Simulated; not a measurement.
# MnGa6Gd2, a composed functional: a self-consistent calculation at fixed positions

Program: an electronic-structure code (development build), plane waves with its own PAW datasets. The cell is strained, with displaced atoms. It was generated, and needn't be a real material.

## Input

Lengths are in Å, energies in eV and positions fractional. Keys for the starting density, mixing and convergence are left out.

```yaml
crystal:
  lattice:
    - [0.020799, 4.29166, 4.234016]
    - [4.394436, -0.029076, 4.28389]
    - [4.469517, 4.416615, -0.104156]
  atoms:
    - { symbol: Mn, position: [0.496549, 0.507338, 0.497105] }
    - { symbol: Ga, position: [0.782314, 0.221885, 0.221125] }
    - { symbol: Ga, position: [0.220516, 0.784921, 0.208798] }
    - { symbol: Ga, position: [0.208566, 0.78278, 0.784442] }
    - { symbol: Ga, position: [0.786756, 0.220838, 0.775495] }
    - { symbol: Ga, position: [0.216746, 0.217101, 0.776332] }
    - { symbol: Ga, position: [0.776538, 0.78857, 0.216191] }
    - { symbol: Gd, position: [0.243565, 0.254981, 0.253554] }
    - { symbol: Gd, position: [0.750765, 0.74333, 0.746277] }
kpoints:
  mp_grid: { grid: [4, 4, 4], shift: [0.0, 0.5, 0.0] }
magnetization:
  spin_polarized: false
scf:
  occupations: { method: fermi_dirac }
  lower_state_search: "off"
hamiltonian:
  pseudopotentials: { kind: paw }
  xc: { exchange: { pbe: 0.37, b88: 0.63 }, correlation: pbesol }
basis:
  ecutwfc: 420
```

## Result

- Free energy: -45393.0744 eV per cell, -5043.6749 eV per atom (its zero depends on the PAW datasets)
- Energy extrapolated to zero smearing: -45392.2089 eV per cell
- Valence electrons: 129
- k-points at the start of the run: 32
- Spin: not polarised

Electrons near each atom are the smooth valence density's integral over a sphere (radii in Å: Mn 1.40, Ga 1.40, Gd 1.40). The spheres may overlap, only waves up to 11 Å⁻¹ are summed, and the values aren't ionic charges.

| Atom | Electrons |
|---|---|
| Mn 1 | 14.64 |
| Ga 2 | 12.17 |
| Ga 3 | 12.21 |
| Ga 4 | 12.23 |
| Ga 5 | 12.21 |
| Ga 6 | 12.23 |
| Ga 7 | 12.22 |
| Gd 8 | 15.94 |
| Gd 9 | 15.95 |

Long-wave Fourier components of the smooth valence density, as its integral over the cell times exp(-iG·r), in electrons:

| h k l | d, Å | Re | Im |
|---|---|---|---|
| 0 0 1 | 5.159 | -0.46 | 0.02 |
| 0 1 0 | 5.044 | -0.41 | 0.37 |
| 1 1 1 | 4.996 | 1.29 | 0.27 |
| 1 0 0 | 4.965 | 1.53 | -0.14 |
| 0 1 1 | 4.420 | 8.54 | 0.92 |
| 1 0 1 | 4.366 | 8.73 | 0.68 |
| 1 1 0 | 4.309 | 8.71 | -1.58 |
| 1 1 2 | 3.140 | 16.7 | 0.98 |
| 0 1 -1 | 3.122 | 17.0 | 1.33 |
| 1 0 -1 | 3.104 | 16.7 | -1.67 |
| 1 -1 0 | 3.073 | 16.6 | 1.06 |
| 1 2 1 | 3.067 | 16.4 | 0.05 |
| 2 1 1 | 3.014 | 16.3 | 0.93 |
| 0 1 2 | 2.690 | -11.3 | 0.95 |

This state isn't known to be the ground state.
